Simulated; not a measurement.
# In4Pr3Pt7, r2SCAN: a self-consistent calculation at fixed positions

Program: an electronic-structure code (development build), plane waves with its own PAW datasets. The cell is a known structure type with other elements put in, at an estimated volume. It was generated, and needn't be a real material.

## Input

Lengths are in Å, energies in eV and positions fractional. Keys for the starting density, mixing and convergence are left out.

```yaml
crystal:
  lattice:
    - [0.0, 4.20876602, 0.0]
    - [8.05871264, -2.10438252, 0.0]
    - [-1.75792687, 2.10438252, -7.89850906]
  atoms:
    - { symbol: In, position: [0.3629, 0.1342, 0.4084] }
    - { symbol: In, position: [0.6371, 0.8658, 0.5916] }
    - { symbol: Pr, position: [0.174, 0.6627, 0.3147] }
    - { symbol: Pr, position: [0.826, 0.3373, 0.6853] }
    - { symbol: Pr, position: [0.5, 0.0, 0.0] }
    - { symbol: Pt, position: [0.1703, 0.0656, 0.725] }
    - { symbol: Pt, position: [0.8297, 0.9344, 0.275] }
    - { symbol: Pt, position: [0.37658, 0.60016, 0.847] }
    - { symbol: Pt, position: [0.62342, 0.39984, 0.153] }
    - { symbol: Pt, position: [0.01363, 0.70966, 0.6824] }
    - { symbol: Pt, position: [0.98637, 0.29034, 0.3176] }
    - { symbol: Pt, position: [0.5, 0.5, 0.5] }
    - { symbol: In, position: [0.1714, 0.3171, 0.9743] }
    - { symbol: In, position: [0.8286, 0.6829, 0.0257] }
kpoints:
  mp_grid: { grid: [5, 3, 3], shift: [0.5, 0.5, 0.0] }
magnetization:
  spin_polarized: false
scf:
  occupations: { method: fermi_dirac }
  lower_state_search: standard
hamiltonian:
  pseudopotentials: { kind: paw }
  xc: r2scan
basis:
  ecutwfc: 500
```

## Result

- Free energy: -131058.9402 eV per cell, -9361.3529 eV per atom (its zero depends on the PAW datasets)
- Energy extrapolated to zero smearing: -131058.4387 eV per cell
- Valence electrons: 217
- k-points at the start of the run: 23
- Spin: not polarised

Electrons near each atom are the smooth valence density's integral over a sphere (radii in Å: In 1.40, Pr 1.40, Pt 1.40). The spheres may overlap, only waves up to 11 Å⁻¹ are summed, and the values aren't ionic charges.

| Atom | Electrons |
|---|---|
| In 1 | 11.78 |
| In 2 | 11.78 |
| Pr 3 | 10.49 |
| Pr 4 | 10.49 |
| Pr 5 | 10.37 |
| Pt 6 | 17.19 |
| Pt 7 | 17.19 |
| Pt 8 | 17.27 |
| Pt 9 | 17.27 |
| Pt 10 | 17.20 |
| Pt 11 | 17.20 |
| Pt 12 | 17.10 |
| In 13 | 11.92 |
| In 14 | 11.92 |

Long-wave Fourier components of the smooth valence density, as its integral over the cell times exp(-iG·r), in electrons:

| h k l | d, Å | Re | Im |
|---|---|---|---|
| 0 0 1 | 7.899 | -10.7 | 0.00 |
| 0 1 0 | 7.866 | -15.9 | 0.00 |
| 0 1 -1 | 6.300 | 13.3 | 0.00 |
| 0 1 1 | 5.052 | -26.9 | 0.00 |
| 1 0 0 | 3.992 | 3.25 | 0.00 |
| 1 -1 1 | 3.992 | 3.25 | 0.00 |
| 0 0 2 | 3.949 | -16.7 | 0.00 |
| 0 2 0 | 3.933 | 2.51 | 0.00 |
| 1 0 1 | 3.885 | 20.8 | 0.00 |
| 1 -1 0 | 3.885 | 20.8 | 0.00 |
| 0 1 -2 | 3.884 | -23.7 | 0.00 |
| 0 2 -1 | 3.872 | -28.9 | 0.00 |
| 1 0 -1 | 3.309 | -22.8 | 0.00 |
| 1 -1 2 | 3.309 | -22.8 | 0.00 |

This state isn't known to be the ground state.
